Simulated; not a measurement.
# AlI3, PBE: a self-consistent calculation at fixed positions

Program: an electronic-structure code (development build), plane waves with its own PAW datasets. The cell is a known structure type with other elements put in, at an estimated volume. It was generated, and needn't be a real material.

## Input

Lengths are in Å, energies in eV and positions fractional. Keys for the starting density, mixing and convergence are left out.

```yaml
crystal:
  lattice:
    - [0.0, 5.835183, 0.0]
    - [5.835183, 0.0, 0.0]
    - [2.917591, 2.917591, -5.653453]
  atoms:
    - { symbol: Al, position: [0.0, 0.0, 0.0] }
    - { symbol: I, position: [0.5, 0.5, 0.0] }
    - { symbol: I, position: [0.25, 0.75, 0.5] }
    - { symbol: I, position: [0.75, 0.25, 0.5] }
kpoints:
  mp_grid: { grid: [4, 4, 3], shift: [0.5, 0.5, 0.0] }
magnetization:
  spin_polarized: false
scf:
  occupations: { method: fermi_dirac, width: 0.0686 }
  lower_state_search: "off"
hamiltonian:
  pseudopotentials: { kind: paw }
  xc: pbe
basis:
  ecutwfc: 420
```

## Result

- Free energy: -23074.1559 eV per cell, -5768.5390 eV per atom (its zero depends on the PAW datasets)
- Energy extrapolated to zero smearing: -23074.0727 eV per cell
- Valence electrons: 54
- k-points at the start of the run: 16
- Spin: not polarised

Electrons near each atom are the smooth valence density's integral over a sphere (radii in Å: Al 1.40, I 1.40). The spheres may overlap, only waves up to 11 Å⁻¹ are summed, and the values aren't ionic charges.

| Atom | Electrons |
|---|---|
| Al 1 | 1.39 |
| I 2 | 14.92 |
| I 3 | 14.91 |
| I 4 | 14.91 |

Long-wave Fourier components of the smooth valence density, as the integral over the cell of the density times exp(-iG·r), in electrons:

| h k l | d, Å | Re | Im |
|---|---|---|---|
| 0 0 1 | 5.654 | -12.8 | 0.00 |
| 0 1 0 | 5.185 | -12.5 | 0.00 |
| 0 1 1 | 5.185 | -12.5 | 0.00 |
| 1 0 0 | 5.185 | -12.5 | 0.00 |
| 1 0 1 | 5.185 | -12.5 | 0.00 |
| 1 -1 0 | 4.126 | -11.6 | 0.00 |
| 1 1 1 | 4.126 | -11.6 | 0.00 |
| 1 1 0 | 3.333 | 33.4 | 0.00 |
| 1 -1 -1 | 3.333 | 33.4 | 0.00 |
| 1 1 2 | 3.333 | 33.4 | 0.00 |
| 1 -1 1 | 3.333 | 33.4 | 0.00 |
| 0 1 2 | 3.166 | -10.0 | 0.00 |
| 0 1 -1 | 3.166 | -10.0 | 0.00 |
| 1 0 2 | 3.166 | -10.0 | 0.00 |

This state isn't known to be the ground state.
